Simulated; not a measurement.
# CsSbF6, PBE: a self-consistent calculation at fixed positions

Program: an electronic-structure code (development build), plane waves with its own PAW datasets. The cell is strained, with displaced atoms. It was generated, and needn't be a real material.

## Input

Lengths are in Å, energies in eV and positions fractional. Keys for the starting density, mixing and convergence are left out.

```yaml
crystal:
  lattice:
    - [3.972575, 2.240139, 2.75855]
    - [-4.006902, 2.286316, 2.769554]
    - [0.022827, -4.550886, 2.784295]
  atoms:
    - { symbol: Cs, position: [0.500269, 0.474622, 0.494659] }
    - { symbol: Sb, position: [0.99602, 0.99641, 0.997539] }
    - { symbol: F, position: [0.197198, 0.268966, 0.906005] }
    - { symbol: F, position: [0.912063, 0.217361, 0.297452] }
    - { symbol: F, position: [0.287368, 0.944175, 0.203087] }
    - { symbol: F, position: [0.82511, 0.72133, 0.081859] }
    - { symbol: F, position: [0.08917, 0.789125, 0.731354] }
    - { symbol: F, position: [0.737125, 0.092898, 0.817005] }
kpoints:
  mp_grid: { grid: [4, 4, 4], shift: [0.5, 0.0, 0.5] }
magnetization:
  spin_polarized: false
scf:
  occupations: { method: methfessel_paxton, width: 0.0908 }
  lower_state_search: "off"
hamiltonian:
  pseudopotentials: { kind: paw }
  xc: pbe
basis:
  ecutwfc: 420
```

## Result

- Free energy: -17008.3757 eV per cell, -2126.0470 eV per atom (its zero depends on the PAW datasets)
- Energy extrapolated to zero smearing: -17008.3757 eV per cell
- Valence electrons: 66
- k-points at the start of the run: 32
- Spin: not polarised

Electrons near each atom are the smooth valence density's integral over a sphere (radii in Å: Cs 1.40, Sb 1.40, F 0.96). The spheres may overlap, only waves up to 11 Å⁻¹ are summed, and the values aren't ionic charges.

| Atom | Electrons |
|---|---|
| Cs 1 | 6.69 |
| Sb 2 | 15.01 |
| F 3 | 6.77 |
| F 4 | 6.70 |
| F 5 | 6.75 |
| F 6 | 6.82 |
| F 7 | 6.77 |
| F 8 | 6.82 |

Long-wave Fourier components of the smooth valence density, as its integral over the cell times exp(-iG·r), in electrons:

| h k l | d, Å | Re | Im |
|---|---|---|---|
| 0 1 0 | 5.317 | 18.4 | -2.22 |
| 0 0 1 | 5.285 | 18.8 | 0.32 |
| 1 0 0 | 5.273 | 20.0 | 0.00 |
| 1 -1 0 | 3.990 | 14.2 | -2.12 |
| 0 1 -1 | 3.967 | 16.8 | 1.58 |
| 1 0 -1 | 3.928 | 15.2 | -0.78 |
| 1 0 1 | 3.564 | 15.9 | 1.43 |
| 0 1 1 | 3.562 | 15.1 | 1.19 |
| 1 1 0 | 3.539 | 14.1 | 0.60 |
| 1 -1 1 | 3.195 | 11.0 | -0.29 |
| 1 -1 -1 | 3.173 | 13.4 | -1.45 |
| 1 1 -1 | 3.146 | 12.2 | -0.31 |
| 1 1 1 | 2.771 | -18.3 | 3.15 |
| 0 2 0 | 2.659 | -3.01 | -0.57 |

This state isn't known to be the ground state.
